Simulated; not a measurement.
# Sc2Bi2O8, a composed functional: a self-consistent calculation at fixed positions

Program: an electronic-structure code (development build), plane waves with its own PAW datasets. The cell is a known structure type with other elements put in, at an estimated volume. It was generated, and needn't be a real material.

## Input

Lengths are in Å, energies in eV and positions fractional. Keys for the starting density, mixing and convergence are left out.

```yaml
crystal:
  lattice:
    - [-3.776514, 3.776514, 3.310479]
    - [3.776514, -3.776514, 3.310479]
    - [3.776514, 3.776514, -3.310479]
  atoms:
    - { symbol: Sc, position: [0.0, 0.0, 0.0] }
    - { symbol: Sc, position: [0.75, 0.25, 0.5] }
    - { symbol: Bi, position: [0.5, 0.5, 0.0] }
    - { symbol: Bi, position: [0.25, 0.75, 0.5] }
    - { symbol: O, position: [0.514, 0.332, 0.182] }
    - { symbol: O, position: [0.082, 0.4, 0.318] }
    - { symbol: O, position: [0.15, 0.332, 0.818] }
    - { symbol: O, position: [0.082, 0.764, 0.682] }
    - { symbol: O, position: [0.236, 0.918, 0.318] }
    - { symbol: O, position: [0.668, 0.486, 0.818] }
    - { symbol: O, position: [0.6, 0.918, 0.682] }
    - { symbol: O, position: [0.668, 0.85, 0.182] }
kpoints:
  mp_grid: { grid: [4, 4, 4], shift: [0.0, 0.0, 0.0] }
magnetization:
  spin_polarized: false
scf:
  occupations: { method: tetrahedron }
  lower_state_search: "off"
hamiltonian:
  pseudopotentials: { kind: paw }
  xc:
    exchange: { pbe: { weight: 1.0, kappa: 0.735, mu: 0.1202 } }
    correlation: { pbe: { weight: 1.0, beta: 0.0831 } }
basis:
  ecutwfc: 420
```

## Result

- Free energy: -33080.8312 eV per cell, -2756.7359 eV per atom (its zero depends on the PAW datasets)
- Valence electrons: 100
- k-points at the start of the run: 13
- Spin: not polarised

Electrons near each atom are the smooth valence density's integral over a sphere (radii in Å: Sc 1.40, Bi 1.40, O 0.95). The spheres may overlap, only waves up to 11 Å⁻¹ are summed, and the values aren't ionic charges.

| Atom | Electrons |
|---|---|
| Sc 1 | 9.00 |
| Sc 2 | 9.00 |
| Bi 3 | 15.03 |
| Bi 4 | 15.03 |
| O 5 | 5.80 |
| O 6 | 5.80 |
| O 7 | 5.80 |
| O 8 | 5.80 |
| O 9 | 5.80 |
| O 10 | 5.80 |
| O 11 | 5.80 |
| O 12 | 5.80 |

Long-wave Fourier components of the smooth valence density, as its integral over the cell times exp(-iG·r), in electrons:

| h k l | d, Å | Re | Im |
|---|---|---|---|
| 0 1 -1 | 4.979 | -4.92 | -4.92 |
| 1 0 0 | 4.979 | -4.92 | -4.92 |
| 0 1 0 | 4.979 | -4.92 | 4.92 |
| 1 0 -1 | 4.979 | -4.92 | 4.92 |
| 1 -1 1 | 3.776 | 40.2 | 0.00 |
| 1 -1 -1 | 3.776 | 40.2 | 0.00 |
| 0 1 1 | 3.009 | -9.03 | -9.03 |
| 0 1 -2 | 3.009 | -9.03 | 9.03 |
| 1 0 1 | 3.009 | -9.03 | 9.03 |
| 1 0 -2 | 3.009 | -9.03 | -9.03 |
| 1 -2 0 | 3.009 | -9.03 | 9.03 |
| 1 -2 1 | 3.009 | -9.03 | -9.03 |
| 2 -1 0 | 3.009 | -9.03 | 9.03 |
| 2 -1 -1 | 3.009 | -9.03 | -9.03 |

This state isn't known to be the ground state.
